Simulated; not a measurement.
# Mn2Cu2Li2, r2SCAN: a self-consistent calculation at fixed positions

Program: an electronic-structure code (development build), plane waves with its own PAW datasets. The cell is a known structure type with other elements put in, at an estimated volume. It was generated, and needn't be a real material.

## Input

Lengths are in Å, energies in eV and positions fractional. Keys for the starting density, mixing and convergence are left out.

```yaml
crystal:
  lattice:
    - [4.028281, 0.0, 0.0]
    - [0.0, 4.028281, 0.0]
    - [0.0, 0.0, 5.838787]
  atoms:
    - { symbol: Mn, position: [0.0, 0.0, 0.0] }
    - { symbol: Mn, position: [0.5, 0.5, 0.0] }
    - { symbol: Cu, position: [0.0, 0.5, 0.758] }
    - { symbol: Cu, position: [0.5, 0.0, 0.242] }
    - { symbol: Li, position: [0.0, 0.0, 0.5] }
    - { symbol: Li, position: [0.5, 0.5, 0.5] }
kpoints:
  mp_grid: { grid: [5, 5, 3], shift: [0.0, 0.0, 0.5] }
magnetization:
  spin_polarized: false
scf:
  occupations: { method: gaussian, width: 0.122 }
  lower_state_search: "off"
hamiltonian:
  pseudopotentials: { kind: paw }
  xc: r2scan
basis:
  ecutwfc: 500
```

## Result

- Free energy: -21474.1443 eV per cell, -3579.0240 eV per atom (its zero depends on the PAW datasets)
- Energy extrapolated to zero smearing: -21474.1135 eV per cell
- Valence electrons: 74
- k-points at the start of the run: 12
- Spin: not polarised

Electrons near each atom are the smooth valence density's integral over a sphere (radii in Å: Mn 1.40, Cu 1.40, Li 1.40). The spheres may overlap, only waves up to 11 Å⁻¹ are summed, and the values aren't ionic charges.

| Atom | Electrons |
|---|---|
| Mn 1 | 14.27 |
| Mn 2 | 14.27 |
| Cu 3 | 18.67 |
| Cu 4 | 18.67 |
| Li 5 | 2.80 |
| Li 6 | 2.80 |

Long-wave Fourier components of the smooth valence density, as its integral over the cell times exp(-iG·r), in electrons:

| h k l | d, Å | Re | Im |
|---|---|---|---|
| 0 0 1 | 5.839 | 23.7 | 0.00 |
| 0 1 1 | 3.316 | 0.00 | -30.3 |
| 0 1 -1 | 3.316 | 0.00 | 30.3 |
| 1 0 1 | 3.316 | 0.00 | 30.3 |
| 1 0 -1 | 3.316 | 0.00 | -30.3 |
| 0 0 2 | 2.919 | -4.88 | 0.00 |
| 1 1 0 | 2.848 | -4.82 | 0.00 |
| 1 -1 0 | 2.848 | -4.82 | 0.00 |
| 1 1 1 | 2.560 | 13.8 | 0.00 |
| 1 1 -1 | 2.560 | 13.8 | 0.00 |
| 1 -1 1 | 2.560 | 13.8 | 0.00 |
| 1 -1 -1 | 2.560 | 13.8 | 0.00 |
| 0 1 2 | 2.364 | 0.00 | -2.64 |
| 0 1 -2 | 2.364 | 0.00 | 2.64 |

This state isn't known to be the ground state.
